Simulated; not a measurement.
# Cu2Zr2, a composed functional: a self-consistent calculation at fixed positions

Program: an electronic-structure code (development build), plane waves with its own PAW datasets. The cell is a known structure type with other elements put in, at an estimated volume. It was generated, and needn't be a real material.

## Input

Lengths are in Å, energies in eV and positions fractional. Keys for the starting density, mixing and convergence are left out.

```yaml
crystal:
  lattice:
    - [3.252531, 0.0, 0.0]
    - [0.0, 3.252531, 0.0]
    - [0.0, 0.0, 6.192752]
  atoms:
    - { symbol: Cu, position: [0.0, 0.5, 0.105] }
    - { symbol: Cu, position: [0.5, 0.0, 0.895] }
    - { symbol: Zr, position: [0.0, 0.5, 0.645] }
    - { symbol: Zr, position: [0.5, 0.0, 0.355] }
kpoints:
  mp_grid: { grid: [4, 4, 2], shift: [0, 0, 0] }
magnetization:
  spin_polarized: false
scf:
  occupations: { method: fermi_dirac }
hamiltonian:
  pseudopotentials: { kind: paw }
  xc: { exchange: pbe, correlation: pbe, exx: { coeff: 0.312 } }
basis:
  ecutwfc: 420
```

## Result

The hybrid ran on the mesh above. Its free energy and density were then corrected to a 6×6×3 mesh, by adding the change that a PBE run showed between the two meshes.

- Free energy: -21620.9360 eV per cell, -5405.2340 eV per atom (its zero depends on the PAW datasets)
- Valence electrons: 62
- k-points at the start of the run: 12
- Spin: not polarised

Electrons near each atom are the smooth valence density's integral over a sphere (radii in Å: Cu 1.40, Zr 1.40). The spheres may overlap, only waves up to 11 Å⁻¹ are summed, and the values aren't ionic charges.

| Atom | Electrons |
|---|---|
| Cu 1 | 18.76 |
| Cu 2 | 18.76 |
| Zr 3 | 10.15 |
| Zr 4 | 10.15 |

Long-wave Fourier components of the smooth valence density, as the integral over the cell of the density times exp(-iG·r), in electrons:

| h k l | d, Å | Re | Im |
|---|---|---|---|
| 0 0 1 | 6.193 | 15.8 | 0.00 |
| 0 0 2 | 3.096 | 4.45 | 0.00 |
| 0 1 1 | 2.880 | 0.00 | 8.84 |
| 0 1 -1 | 2.880 | 0.00 | -8.84 |
| 1 0 1 | 2.880 | 0.00 | -8.84 |
| 1 0 -1 | 2.880 | 0.00 | 8.84 |
| 1 1 0 | 2.300 | -33.2 | 0.00 |
| 1 -1 0 | 2.300 | -33.2 | 0.00 |
| 0 1 2 | 2.243 | 0.00 | 31.5 |
| 0 1 -2 | 2.243 | 0.00 | -31.5 |
| 1 0 2 | 2.243 | 0.00 | -31.5 |
| 1 0 -2 | 2.243 | 0.00 | 31.5 |
| 1 1 1 | 2.156 | -14.7 | 0.00 |
| 1 1 -1 | 2.156 | -14.7 | 0.00 |

This state isn't known to be the ground state.
